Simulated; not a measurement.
# CrS2Li, a composed functional: a self-consistent calculation at fixed positions

Program: an electronic-structure code (development build), plane waves with its own PAW datasets. The cell is strained, with displaced atoms. It was generated, and needn't be a real material.

## Input

Lengths are in Å, energies in eV and positions fractional. Keys for the starting density, mixing and convergence are left out.

```yaml
crystal:
  lattice:
    - [1.75674, 2.955646, -0.010344]
    - [-1.7365, 2.94396, 0.050629]
    - [-0.10621, 0.040514, 5.975319]
  atoms:
    - { symbol: Cr, position: [0.001436, 0.004536, 0.999826] }
    - { symbol: S, position: [0.434723, 0.279239, 0.235223] }
    - { symbol: S, position: [0.613864, 0.676332, 0.815136] }
    - { symbol: Li, position: [0.035679, 0.912007, 0.56339] }
kpoints:
  mp_grid: { grid: [6, 6, 3], shift: [0.0, 0.5, 0.5] }
magnetization:
  spin_polarized: false
scf:
  occupations: { method: fermi_dirac, width: 0.1453 }
  lower_state_search: "off"
hamiltonian:
  pseudopotentials: { kind: paw }
  xc: { exchange: r2scan, correlation: pbe }
basis:
  ecutwfc: 500
```

## Result

- Free energy: -5402.1298 eV per cell, -1350.5324 eV per atom (its zero depends on the PAW datasets)
- Energy extrapolated to zero smearing: -5401.9853 eV per cell
- Valence electrons: 29
- k-points at the start of the run: 54
- Spin: not polarised

Electrons near each atom are the smooth valence density's integral over a sphere (radii in Å: Cr 1.40, S 1.32, Li 1.40). The spheres may overlap, only waves up to 11 Å⁻¹ are summed, and the values aren't ionic charges.

| Atom | Electrons |
|---|---|
| Cr 1 | 13.76 |
| S 2 | 5.44 |
| S 3 | 5.69 |
| Li 4 | 2.84 |

Long-wave Fourier components of the smooth valence density, as the integral over the cell of the density times exp(-iG·r), in electrons:

| h k l | d, Å | Re | Im |
|---|---|---|---|
| 0 0 1 | 5.972 | 12.5 | 0.58 |
| 1 0 0 | 3.014 | 6.67 | 0.23 |
| 0 1 0 | 2.995 | 9.28 | 0.49 |
| 0 0 2 | 2.986 | 6.13 | 0.15 |
| 1 1 0 | 2.950 | 9.79 | 0.23 |
| 0 1 1 | 2.718 | 2.59 | -0.42 |
| 1 0 -1 | 2.717 | 8.35 | -0.38 |
| 1 0 1 | 2.666 | 4.33 | 1.89 |
| 1 1 1 | 2.659 | 10.5 | -0.80 |
| 0 1 -1 | 2.638 | 10.8 | -0.70 |
| 1 1 -1 | 2.630 | 3.21 | -2.10 |
| 0 1 2 | 2.155 | 8.18 | -0.55 |
| 1 0 -2 | 2.147 | 10.3 | 1.08 |
| 1 1 2 | 2.113 | 9.65 | -1.35 |

This state isn't known to be the ground state. Spin polarisation was switched off, and a magnetic state may lie much lower.
